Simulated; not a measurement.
# Mg4Sb4Eu2, a composed functional: a self-consistent calculation at fixed positions

Program: an electronic-structure code (development build), plane waves with its own PAW datasets. The cell is disordered. It was generated, and needn't be a real material.

## Input

Lengths are in Å, energies in eV and positions fractional. Keys for the starting density, mixing and convergence are left out.

```yaml
crystal:
  lattice:
    - [6.754223, 0.560872, -0.245859]
    - [-0.260064, 6.375172, -0.53464]
    - [-0.464027, 0.633675, 7.604493]
  atoms:
    - { symbol: Mg, position: [0.64677, 0.82332, 0.419404] }
    - { symbol: Mg, position: [0.854247, 0.557917, 0.970508] }
    - { symbol: Mg, position: [0.225191, 0.646214, 0.43949] }
    - { symbol: Mg, position: [0.578127, 0.361753, 0.561681] }
    - { symbol: Sb, position: [0.05539, 0.93115, 0.151491] }
    - { symbol: Sb, position: [0.91746, 0.329926, 0.32611] }
    - { symbol: Sb, position: [0.778423, 0.105154, 0.858854] }
    - { symbol: Sb, position: [0.115439, 0.333079, 0.714096] }
    - { symbol: Eu, position: [0.419528, 0.284197, 0.128156] }
    - { symbol: Eu, position: [0.387466, 0.785434, 0.8564] }
kpoints:
  mp_grid: { grid: [3, 3, 3], shift: [0.0, 0.0, 0.5] }
magnetization:
  spin_polarized: false
scf:
  occupations: { method: fermi_dirac }
  lower_state_search: standard
hamiltonian:
  pseudopotentials: { kind: paw }
  xc: { exchange: r2scan, correlation: pbesol }
basis:
  ecutwfc: 500
```

## Result

- Free energy: -51315.3384 eV per cell, -5131.5338 eV per atom (its zero depends on the PAW datasets)
- Energy extrapolated to zero smearing: -51315.1288 eV per cell
- Valence electrons: 134
- k-points at the start of the run: 14
- Spin: not polarised

Electrons near each atom are the smooth valence density's integral over a sphere (radii in Å: Mg 1.40, Sb 1.40, Eu 1.40). The spheres may overlap, only waves up to 11 Å⁻¹ are summed, and the values aren't ionic charges.

| Atom | Electrons |
|---|---|
| Mg 1 | 8.62 |
| Mg 2 | 8.74 |
| Mg 3 | 8.81 |
| Mg 4 | 8.76 |
| Sb 5 | 13.09 |
| Sb 6 | 13.04 |
| Sb 7 | 13.08 |
| Sb 8 | 13.03 |
| Eu 9 | 14.63 |
| Eu 10 | 14.63 |

Long-wave Fourier components of the smooth valence density, as its integral over the cell times exp(-iG·r), in electrons:

| h k l | d, Å | Re | Im |
|---|---|---|---|
| 0 0 1 | 7.614 | 10.9 | -1.11 |
| 1 0 0 | 6.748 | 5.68 | -0.64 |
| 0 1 0 | 6.396 | -6.18 | -13.9 |
| 1 0 -1 | 5.291 | 1.92 | 6.93 |
| 0 1 1 | 4.912 | 14.4 | -0.76 |
| 0 1 -1 | 4.883 | 15.5 | 1.96 |
| 1 0 1 | 4.839 | 2.19 | -8.13 |
| 1 1 0 | 4.751 | 10.2 | -2.62 |
| 1 -1 0 | 4.541 | -10.7 | 12.9 |
| 1 1 -1 | 4.141 | -3.18 | 4.49 |
| 1 -1 -1 | 4.016 | 26.3 | -3.54 |
| 1 1 1 | 3.928 | 8.89 | -1.37 |
| 0 0 2 | 3.807 | -1.76 | 13.4 |
| 1 -1 1 | 3.793 | -17.2 | -26.2 |

This state isn't known to be the ground state.
